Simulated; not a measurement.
# BaCl6, r2SCAN: a self-consistent calculation at fixed positions

Program: an electronic-structure code (development build), plane waves with its own PAW datasets. The system is an isolated atom, molecule or cluster in a periodic box.

## Input

Lengths are in Å, energies in eV and positions fractional. Keys for the starting density, mixing and convergence are left out.

```yaml
crystal:
  lattice:
    - [13.832413, 0.0, 0.0]
    - [0.0, 13.832413, 0.0]
    - [0.0, 0.0, 13.832413]
  atoms:
    - { symbol: Ba, position: [0.5, 0.5, 0.5] }
    - { symbol: Cl, position: [0.711393492, 0.5, 0.5] }
    - { symbol: Cl, position: [0.5, 0.711393492, 0.5] }
    - { symbol: Cl, position: [0.288606508, 0.5, 0.5] }
    - { symbol: Cl, position: [0.5, 0.288606508, 0.5] }
    - { symbol: Cl, position: [0.5, 0.5, 0.711393492] }
    - { symbol: Cl, position: [0.5, 0.5, 0.288606508] }
kpoints:
  mp_grid: { grid: [1, 1, 1], shift: [0.0, 0.0, 0.0] }
magnetization:
  spin_polarized: false
scf:
  occupations: { method: fermi_dirac }
  lower_state_search: "off"
hamiltonian:
  pseudopotentials: { kind: paw }
  xc: r2scan
basis:
  ecutwfc: 500
```

## Result

- Free energy: -12467.5808 eV per cell, -1781.0830 eV per atom (its zero depends on the PAW datasets)
- Energy extrapolated to zero smearing: -12467.0936 eV per cell
- Valence electrons: 52
- k-points at the start of the run: 1
- Spin: not polarised

Electrons near each atom are the smooth valence density's integral over a sphere (radii in Å: Ba 1.40, Cl 1.28). The spheres may overlap, only waves up to 11 Å⁻¹ are summed, and the values aren't ionic charges.

| Atom | Electrons |
|---|---|
| Ba 1 | 7.39 |
| Cl 2 | 5.98 |
| Cl 3 | 5.98 |
| Cl 4 | 5.98 |
| Cl 5 | 5.98 |
| Cl 6 | 5.98 |
| Cl 7 | 5.98 |

Long-wave Fourier components of the smooth valence density, as its integral over the cell times exp(-iG·r), in electrons:

| h k l | d, Å | Re | Im |
|---|---|---|---|
| 0 0 1 | 13.832 | -39.6 | 0.00 |
| 0 1 0 | 13.832 | -39.6 | 0.00 |
| 1 0 0 | 13.832 | -39.6 | 0.00 |
| 0 1 1 | 9.781 | 28.1 | 0.00 |
| 0 1 -1 | 9.781 | 28.1 | 0.00 |
| 1 0 1 | 9.781 | 28.1 | 0.00 |
| 1 0 -1 | 9.781 | 28.1 | 0.00 |
| 1 1 0 | 9.781 | 28.1 | 0.00 |
| 1 -1 0 | 9.781 | 28.1 | 0.00 |
| 1 1 1 | 7.986 | -17.3 | 0.00 |
| 1 1 -1 | 7.986 | -17.3 | 0.00 |
| 1 -1 1 | 7.986 | -17.3 | 0.00 |
| 1 -1 -1 | 7.986 | -17.3 | 0.00 |
| 0 0 2 | 6.916 | 21.4 | 0.00 |

This state isn't known to be the ground state.
